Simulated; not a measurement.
# Cl8Cs2NiHg2, PBE +U: a self-consistent calculation at fixed positions

Program: an electronic-structure code (development build), plane waves with its own PAW datasets. The cell is a crystal's, with a point defect. It was generated, and needn't be a real material.

## Input

Lengths are in Å, energies in eV and positions fractional. Keys for the starting density, mixing and convergence are left out.

```yaml
crystal:
  lattice:
    - [5.974453, 3.427338, -0.08757]
    - [5.980417, -3.437408, 0.00746]
    - [3.460848, 0.127126, -9.473439]
  atoms:
    - { symbol: Cl, position: [0.933743, 0.912622, 0.672693] }
    - { symbol: Cl, position: [0.114274, 0.067448, 0.287635] }
    - { symbol: Cs, position: [0.413097, 0.4126, 0.817698] }
    - { symbol: Cs, position: [0.662068, 0.579282, 0.17971] }
    - { symbol: Ni, position: [0.039972, 0.990701, 0.005147], spin: 2.0 }
    - { symbol: Cl, position: [0.380183, 0.352526, 0.493735] }
    - { symbol: Cl, position: [0.634924, 0.676678, 0.499021] }
    - { symbol: Hg, position: [0.122707, 0.172991, 0.613733] }
    - { symbol: Hg, position: [0.847571, 0.857996, 0.40541] }
    - { symbol: Cl, position: [0.86501, 0.415832, 0.868531] }
    - { symbol: Cl, position: [0.623424, 0.086854, 0.13332] }
    - { symbol: Cl, position: [0.110566, 0.636709, 0.097609] }
    - { symbol: Cl, position: [0.310903, 0.935256, 0.871041] }
kpoints:
  mp_grid: { grid: [3, 3, 2], shift: [0.5, 0.0, 0.0] }
magnetization:
  spin_polarized: true
scf:
  occupations: { method: gaussian, width: 0.0139 }
hamiltonian:
  pseudopotentials: { kind: paw }
  xc: pbe
  hubbard:
    sites: [{ species: Ni, l: d, u_eff: 1.25 }]
    projectors: all-electron-ortho-atomic
total_charge: 1
basis:
  ecutwfc: 420
```

## Result

- Free energy: -53458.3793 eV per cell, -4112.1830 eV per atom (its zero depends on the PAW datasets)
- Energy extrapolated to zero smearing: -53458.3793 eV per cell
- Valence electrons: 131
- k-points at the start of the run: 10
- Spin: collinear
- Total spin moment of the cell: about 1.0 μB

Electrons near each atom are the smooth valence density's integral over a sphere (radii in Å: Cl 1.28, Cs 1.40, Ni 1.38, Hg 1.40). The spheres may overlap, only waves up to 11 Å⁻¹ are summed, and the values aren't ionic charges. The spin moments are the program's own, from other spheres that don't overlap.

| Atom | Electrons | Spin moment, μB |
|---|---|---|
| Cl 1 | 6.09 | 0.01 |
| Cl 2 | 6.07 | 0.03 |
| Cs 3 | 6.69 | 0.00 |
| Cs 4 | 6.70 | 0.00 |
| Ni 5 | 17.80 | 0.75 |
| Cl 6 | 6.11 | 0.01 |
| Cl 7 | 6.26 | 0.00 |
| Hg 8 | 18.34 | 0.01 |
| Hg 9 | 18.47 | 0.00 |
| Cl 10 | 6.09 | -0.04 |
| Cl 11 | 6.08 | 0.00 |
| Cl 12 | 6.18 | -0.01 |
| Cl 13 | 6.50 | 0.09 |

Eigenvalues of the Hubbard occupation matrices (spin up; spin down):

- Ni 5 3d: 0.67 0.98 0.99 0.99 1.00; 0.35 0.53 0.98 0.99 1.00

Long-wave Fourier components of the smooth valence density, as its integral over the cell times exp(-iG·r), in electrons:

| h k l | d, Å | Re | Im |
|---|---|---|---|
| 0 0 1 | 9.447 | -4.97 | 1.28 |
| 0 1 0 | 5.881 | 29.7 | 0.74 |
| 1 0 0 | 5.823 | 32.9 | -1.55 |
| 1 1 1 | 5.786 | 39.7 | -3.12 |
| 1 1 0 | 5.601 | 10.1 | -3.81 |
| 1 0 1 | 5.485 | 20.0 | -4.60 |
| 0 1 1 | 5.395 | 18.3 | -2.16 |
| 0 0 2 | 4.724 | 20.1 | -3.30 |
| 0 1 -1 | 4.669 | -17.2 | 4.04 |
| 1 0 -1 | 4.557 | -15.6 | -9.34 |
| 1 1 2 | 4.460 | -6.34 | 4.79 |
| 1 1 -1 | 4.215 | 7.02 | -6.68 |
| 1 0 2 | 4.103 | 0.09 | -6.65 |
| 0 1 2 | 4.009 | -3.41 | 4.47 |

This state isn't known to be the ground state.
